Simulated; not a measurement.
# KAlS2O8, r2SCAN: a self-consistent calculation at fixed positions

Program: an electronic-structure code (development build), plane waves with its own PAW datasets. The cell is a slab in vacuum. It was generated, and needn't be a real material.

## Input

Lengths are in Å, energies in eV and positions fractional. Keys for the starting density, mixing and convergence are left out.

```yaml
crystal:
  lattice:
    - [4.567311, 0.0, 0.0]
    - [0.046056, 7.615304, 0.0]
    - [0.0, 0.0, 15.992832]
  atoms:
    - { symbol: K, position: [0.604662, 0.99792, 0.215995] }
    - { symbol: Al, position: [0.596212, 0.466497, 0.204636] }
    - { symbol: S, position: [0.608591, 0.232987, 0.03049] }
    - { symbol: S, position: [0.103536, 0.794351, 0.130003] }
    - { symbol: O, position: [0.635386, 0.028496, 0.045532] }
    - { symbol: O, position: [0.127797, 0.972807, 0.10801] }
    - { symbol: O, position: [0.294444, 0.302082, 0.035577] }
    - { symbol: O, position: [0.77648, 0.301768, 0.105718] }
    - { symbol: O, position: [0.256676, 0.321715, 0.19691] }
    - { symbol: O, position: [0.251877, 0.695106, 0.045722] }
    - { symbol: O, position: [0.289712, 0.657435, 0.201345] }
    - { symbol: O, position: [0.781888, 0.67022, 0.110137] }
kpoints:
  mp_grid: { grid: [4, 3, 1], shift: [0.5, 0.0, 0.0] }
magnetization:
  spin_polarized: false
scf:
  occupations: { method: fermi_dirac }
  lower_state_search: "off"
hamiltonian:
  pseudopotentials: { kind: paw }
  xc: r2scan
basis:
  ecutwfc: 500
```

## Result

- Free energy: -8429.1853 eV per cell, -702.4321 eV per atom (its zero depends on the PAW datasets)
- Energy extrapolated to zero smearing: -8429.0717 eV per cell
- Valence electrons: 72
- k-points at the start of the run: 6
- Spin: not polarised

Electrons near each atom are the smooth valence density's integral over a sphere (radii in Å: K 1.40, Al 1.40, S 1.32, O 0.95). The spheres may overlap, only waves up to 11 Å⁻¹ are summed, and the values aren't ionic charges.

| Atom | Electrons |
|---|---|
| K 1 | 7.83 |
| Al 2 | 1.99 |
| S 3 | 7.84 |
| S 4 | 7.76 |
| O 5 | 5.72 |
| O 6 | 5.91 |
| O 7 | 5.71 |
| O 8 | 5.85 |
| O 9 | 5.43 |
| O 10 | 5.54 |
| O 11 | 5.64 |
| O 12 | 5.49 |

Long-wave Fourier components of the smooth valence density, as its integral over the cell times exp(-iG·r), in electrons:

| h k l | d, Å | Re | Im |
|---|---|---|---|
| 0 0 1 | 15.993 | 47.4 | -43.5 |
| 0 0 2 | 7.996 | 4.79 | -44.3 |
| 0 1 0 | 7.615 | 4.86 | -1.41 |
| 0 1 1 | 6.876 | 5.53 | -5.12 |
| 0 1 -1 | 6.876 | 1.16 | 0.00 |
| 0 1 2 | 5.515 | 3.68 | -7.51 |
| 0 1 -2 | 5.515 | -1.24 | -2.67 |
| 0 0 3 | 5.331 | -10.1 | -18.4 |
| 1 0 0 | 4.567 | -7.16 | -5.87 |
| 1 0 1 | 4.392 | -7.38 | 1.12 |
| 1 0 -1 | 4.392 | 1.14 | -6.23 |
| 0 1 3 | 4.367 | 1.64 | -8.56 |
| 0 1 -3 | 4.367 | 0.78 | -5.15 |
| 0 0 4 | 3.998 | 0.20 | -5.92 |

This state isn't known to be the ground state.
